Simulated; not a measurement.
# C3Mo2Ho2, r2SCAN: a self-consistent calculation at fixed positions

Program: an electronic-structure code (development build), plane waves with its own PAW datasets. The cell is a slab in vacuum. It was generated, and needn't be a real material.

## Input

Lengths are in Å, energies in eV and positions fractional. Keys for the starting density, mixing and convergence are left out.

```yaml
crystal:
  lattice:
    - [5.701771, 0.0, 0.0]
    - [1.93336, -5.839573, 0.0]
    - [0.0, 0.0, 14.305325]
  atoms:
    - { symbol: C, position: [0.735371, 0.454793, 0.054827] }
    - { symbol: C, position: [0.32497, 0.364309, 0.161856] }
    - { symbol: C, position: [0.046092, 0.901874, 0.10667] }
    - { symbol: Mo, position: [0.695164, 0.189259, 0.137991] }
    - { symbol: Mo, position: [0.355506, 0.633761, 0.074805] }
    - { symbol: Ho, position: [0.881196, 0.621924, 0.196738] }
    - { symbol: Ho, position: [0.184712, 0.20552, 0.028119] }
kpoints:
  mp_grid: { grid: [4, 3, 1], shift: [0.0, 0.0, 0.0] }
magnetization:
  spin_polarized: false
scf:
  occupations: { method: fermi_dirac }
  lower_state_search: standard
hamiltonian:
  pseudopotentials: { kind: paw }
  xc: r2scan
basis:
  ecutwfc: 500
```

## Result

- Free energy: -33338.8982 eV per cell, -4762.6997 eV per atom (its zero depends on the PAW datasets)
- Energy extrapolated to zero smearing: -33338.4560 eV per cell
- Valence electrons: 82
- k-points at the start of the run: 7
- Spin: not polarised

Electrons near each atom are the smooth valence density's integral over a sphere (radii in Å: C 1.06, Mo 1.40, Ho 1.40). The spheres may overlap, only waves up to 11 Å⁻¹ are summed, and the values aren't ionic charges.

| Atom | Electrons |
|---|---|
| C 1 | 3.65 |
| C 2 | 3.70 |
| C 3 | 3.65 |
| Mo 4 | 12.64 |
| Mo 5 | 12.70 |
| Ho 6 | 18.87 |
| Ho 7 | 18.92 |

Long-wave Fourier components of the smooth valence density, as the integral over the cell of the density times exp(-iG·r), in electrons:

| h k l | d, Å | Re | Im |
|---|---|---|---|
| 0 0 1 | 14.305 | 56.7 | -46.6 |
| 0 0 2 | 7.153 | 10.4 | -50.3 |
| 0 1 0 | 5.840 | -14.5 | -8.72 |
| 1 0 0 | 5.413 | 10.8 | -3.14 |
| 0 1 1 | 5.407 | -2.85 | 0.05 |
| 0 1 -1 | 5.407 | -8.54 | -25.3 |
| 1 0 1 | 5.062 | 14.1 | -19.8 |
| 1 0 -1 | 5.062 | -5.79 | -3.84 |
| 1 1 0 | 4.791 | -8.02 | -1.47 |
| 0 0 3 | 4.768 | -10.4 | -22.1 |
| 1 1 1 | 4.543 | 5.16 | 0.45 |
| 1 1 -1 | 4.543 | -7.02 | -11.5 |
| 0 1 2 | 4.524 | 5.54 | -8.07 |
| 0 1 -2 | 4.524 | 10.7 | -26.0 |

This state isn't known to be the ground state. Spin polarisation was switched off, and a magnetic state may lie much lower.
